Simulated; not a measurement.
# RbBr8S2Au, PBE: a self-consistent calculation at fixed positions

Program: an electronic-structure code (development build), plane waves with its own PAW datasets. The cell is a known structure type with other elements put in, at an estimated volume. It was generated, and needn't be a real material.

## Input

Lengths are in Å, energies in eV and positions fractional. Keys for the starting density, mixing and convergence are left out.

```yaml
crystal:
  lattice:
    - [5.49646, 0.0, 0.0]
    - [1.830216, 6.190586, 0.0]
    - [0.314028, 2.743741, 11.199552]
  atoms:
    - { symbol: Rb, position: [0.0, 0.5, 0.0] }
    - { symbol: Br, position: [0.3162, 0.9632, 0.8587] }
    - { symbol: Br, position: [0.6838, 0.0368, 0.1413] }
    - { symbol: Br, position: [0.2174, 0.2384, 0.5861] }
    - { symbol: Br, position: [0.7826, 0.7616, 0.4139] }
    - { symbol: Br, position: [0.5269, 0.3747, 0.7554] }
    - { symbol: Br, position: [0.4731, 0.6253, 0.2446] }
    - { symbol: S, position: [0.45, 0.1259, 0.7308] }
    - { symbol: S, position: [0.55, 0.8741, 0.2692] }
    - { symbol: Br, position: [0.2464, 0.0916, 0.3104] }
    - { symbol: Br, position: [0.7536, 0.9084, 0.6896] }
    - { symbol: Au, position: [0.0, 0.0, 0.5] }
kpoints:
  mp_grid: { grid: [4, 3, 2], shift: [0.5, 0.5, 0.0] }
magnetization:
  spin_polarized: false
scf:
  occupations: { method: fermi_dirac }
  lower_state_search: "off"
hamiltonian:
  pseudopotentials: { kind: paw }
  xc: pbe
basis:
  ecutwfc: 420
```

## Result

- Free energy: -40467.1392 eV per cell, -3372.2616 eV per atom (its zero depends on the PAW datasets)
- Energy extrapolated to zero smearing: -40467.0585 eV per cell
- Valence electrons: 96
- k-points at the start of the run: 12
- Spin: not polarised

Electrons near each atom are the smooth valence density's integral over a sphere (radii in Å: Rb 1.40, Br 1.40, S 1.32, Au 1.40). The spheres may overlap, only waves up to 11 Å⁻¹ are summed, and the values aren't ionic charges.

| Atom | Electrons |
|---|---|
| Rb 1 | 7.42 |
| Br 2 | 6.65 |
| Br 3 | 6.65 |
| Br 4 | 6.51 |
| Br 5 | 6.51 |
| Br 6 | 6.63 |
| Br 7 | 6.63 |
| S 8 | 7.26 |
| S 9 | 7.26 |
| Br 10 | 6.54 |
| Br 11 | 6.54 |
| Au 12 | 17.92 |

Long-wave Fourier components of the smooth valence density, as its integral over the cell times exp(-iG·r), in electrons:

| h k l | d, Å | Re | Im |
|---|---|---|---|
| 0 0 1 | 11.200 | -18.9 | 0.00 |
| 0 1 0 | 6.013 | 29.6 | 0.00 |
| 0 1 1 | 5.917 | -9.39 | 0.00 |
| 0 0 2 | 5.600 | -1.34 | 0.00 |
| 1 0 0 | 5.266 | 2.25 | 0.00 |
| 1 0 -1 | 4.846 | -16.8 | 0.00 |
| 0 1 -1 | 4.839 | -31.6 | 0.00 |
| 0 1 2 | 4.692 | -4.92 | 0.00 |
| 1 0 1 | 4.689 | -9.27 | 0.00 |
| 1 1 0 | 4.678 | -6.17 | 0.00 |
| 1 1 1 | 4.562 | -19.7 | 0.00 |
| 1 1 -1 | 4.106 | -3.90 | 0.00 |
| 1 0 -2 | 3.920 | 30.3 | 0.00 |
| 1 1 2 | 3.882 | 19.0 | 0.00 |

This state isn't known to be the ground state.
